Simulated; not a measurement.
# Sc2Cd2O8, r2SCAN: a self-consistent calculation at fixed positions

Program: an electronic-structure code (development build), plane waves with its own PAW datasets. The cell is a known structure type with other elements put in, then strained and with its atoms displaced. It was generated, and needn't be a real material.

## Input

Lengths are in Å, energies in eV and positions fractional. Keys for the starting density, mixing and convergence are left out.

```yaml
crystal:
  lattice:
    - [-3.577254, 3.45964, 3.350155]
    - [3.463451, -3.501607, 3.270572]
    - [3.640654, 3.565007, -3.396647]
  atoms:
    - { symbol: Sc, position: [0.007339, 0.002897, 0.993544] }
    - { symbol: Sc, position: [0.727638, 0.243478, 0.498908] }
    - { symbol: Cd, position: [0.48753, 0.496464, 0.993377] }
    - { symbol: Cd, position: [0.267734, 0.780034, 0.507051] }
    - { symbol: O, position: [0.516424, 0.335183, 0.197684] }
    - { symbol: O, position: [0.074361, 0.387521, 0.302275] }
    - { symbol: O, position: [0.136939, 0.321662, 0.798993] }
    - { symbol: O, position: [0.065642, 0.771718, 0.696015] }
    - { symbol: O, position: [0.246768, 0.927577, 0.300778] }
    - { symbol: O, position: [0.681868, 0.505412, 0.811833] }
    - { symbol: O, position: [0.635633, 0.929139, 0.704258] }
    - { symbol: O, position: [0.668656, 0.868433, 0.189152] }
kpoints:
  mp_grid: { grid: [4, 4, 4], shift: [0.5, 0.0, 0.0] }
magnetization:
  spin_polarized: false
scf:
  occupations: { method: fermi_dirac, width: 0.0353 }
  lower_state_search: "off"
hamiltonian:
  pseudopotentials: { kind: paw }
  xc: r2scan
basis:
  ecutwfc: 500
```

## Result

- Free energy: -25352.1086 eV per cell, -2112.6757 eV per atom (its zero depends on the PAW datasets)
- Energy extrapolated to zero smearing: -25352.0813 eV per cell
- Valence electrons: 110
- k-points at the start of the run: 32
- Spin: not polarised

Electrons near each atom are the smooth valence density's integral over a sphere (radii in Å: Sc 1.40, Cd 1.40, O 0.95). The spheres may overlap, only waves up to 11 Å⁻¹ are summed, and the values aren't ionic charges.

| Atom | Electrons |
|---|---|
| Sc 1 | 9.42 |
| Sc 2 | 9.29 |
| Cd 3 | 20.78 |
| Cd 4 | 20.33 |
| O 5 | 5.68 |
| O 6 | 5.57 |
| O 7 | 5.76 |
| O 8 | 5.59 |
| O 9 | 5.75 |
| O 10 | 5.63 |
| O 11 | 5.69 |
| O 12 | 5.65 |

Long-wave Fourier components of the smooth valence density, as its integral over the cell times exp(-iG·r), in electrons:

| h k l | d, Å | Re | Im |
|---|---|---|---|
| 0 0 1 | 5.038 | 0.66 | 1.79 |
| 1 -1 0 | 4.950 | 1.27 | -1.01 |
| 1 0 -1 | 4.927 | -5.72 | 6.23 |
| 0 1 -1 | 4.847 | -10.4 | -8.46 |
| 1 0 0 | 4.787 | -11.6 | -9.79 |
| 0 1 0 | 4.759 | -5.28 | 8.72 |
| 1 -1 -1 | 3.550 | 47.8 | 0.54 |
| 1 -1 1 | 3.512 | 47.2 | 4.66 |
| 1 1 -1 | 3.309 | 1.09 | 2.57 |
| 1 0 -2 | 2.917 | -14.5 | -13.4 |
| 0 1 -2 | 2.889 | -11.9 | 13.6 |
| 2 -1 -1 | 2.869 | -16.3 | -16.5 |
| 0 1 1 | 2.834 | -17.0 | -12.7 |
| 2 -1 0 | 2.831 | -12.4 | 11.9 |

This state isn't known to be the ground state.
